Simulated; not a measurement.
# Hf2Br8, r2SCAN with spin-orbit coupling: a self-consistent calculation at fixed positions

Program: an electronic-structure code (development build), plane waves with its own PAW datasets. The cell is a known structure type with other elements put in, then strained and with its atoms displaced. It was generated, and needn't be a real material.

## Input

Lengths are in Å, energies in eV and positions fractional. Keys for the starting density, mixing and convergence are left out.

```yaml
crystal:
  lattice:
    - [6.750881, -0.028409, 0.028617]
    - [-0.033123, 7.841665, 0.013359]
    - [-2.132708, 0.019699, 6.236952]
  atoms:
    - { symbol: Hf, position: [0.518586, 0.329833, 0.247498] }
    - { symbol: Hf, position: [0.50012, 0.651021, 0.763729] }
    - { symbol: Br, position: [0.2708, 0.60526, 0.021042] }
    - { symbol: Br, position: [0.731593, 0.610919, 0.491559] }
    - { symbol: Br, position: [0.722226, 0.378785, 0.981392] }
    - { symbol: Br, position: [0.264926, 0.396933, 0.500385] }
    - { symbol: Br, position: [0.244156, 0.142011, 0.037466] }
    - { symbol: Br, position: [0.757451, 0.13834, 0.46333] }
    - { symbol: Br, position: [0.755547, 0.865014, 0.961939] }
    - { symbol: Br, position: [0.240981, 0.858184, 0.514559] }
kpoints:
  mp_grid: { grid: [3, 3, 3], shift: [0.5, 0.0, 0.0] }
magnetization:
  noncollinear: true
  spin_orbit: true
scf:
  occupations: { method: fermi_dirac, width: 0.0156 }
hamiltonian:
  pseudopotentials: { kind: paw_fr }
  xc: r2scan
basis:
  ecutwfc: 500
```

## Result

- Free energy: -53746.0495 eV per cell, -5374.6049 eV per atom (its zero depends on the PAW datasets)
- Energy extrapolated to zero smearing: -53746.0495 eV per cell
- Valence electrons: 108
- k-points at the start of the run: 14
- Spin: spinor wavefunctions, with every site's spin moment under 0.01 μB

Electrons near each atom are the smooth valence density's integral over a sphere (radii in Å: Hf 1.40, Br 1.40). The spheres may overlap, only waves up to 11 Å⁻¹ are summed, and the values aren't ionic charges.

| Atom | Electrons |
|---|---|
| Hf 1 | 23.98 |
| Hf 2 | 23.78 |
| Br 3 | 6.13 |
| Br 4 | 6.12 |
| Br 5 | 6.18 |
| Br 6 | 6.13 |
| Br 7 | 6.17 |
| Br 8 | 6.22 |
| Br 9 | 6.15 |
| Br 10 | 6.10 |

Long-wave Fourier components of the smooth valence density, as its integral over the cell times exp(-iG·r), in electrons:

| h k l | d, Å | Re | Im |
|---|---|---|---|
| 0 1 0 | 7.841 | -28.6 | -1.80 |
| 1 0 0 | 6.397 | -48.2 | 2.53 |
| 0 0 1 | 6.246 | 2.02 | -1.24 |
| 1 0 -1 | 5.417 | -3.71 | 0.22 |
| 1 -1 0 | 4.973 | 23.0 | -1.91 |
| 1 1 0 | 4.940 | 27.8 | 0.97 |
| 0 1 1 | 4.894 | -39.4 | -1.91 |
| 0 1 -1 | 4.877 | 37.5 | 2.56 |
| 1 -1 -1 | 4.476 | 39.7 | -3.31 |
| 1 1 -1 | 4.439 | -34.9 | -0.25 |
| 0 2 0 | 3.921 | -17.2 | -1.94 |
| 1 0 1 | 3.891 | -1.62 | 0.11 |
| 1 -1 1 | 3.488 | -29.1 | 5.27 |
| 1 1 1 | 3.482 | 29.8 | -0.96 |

This state isn't known to be the ground state.
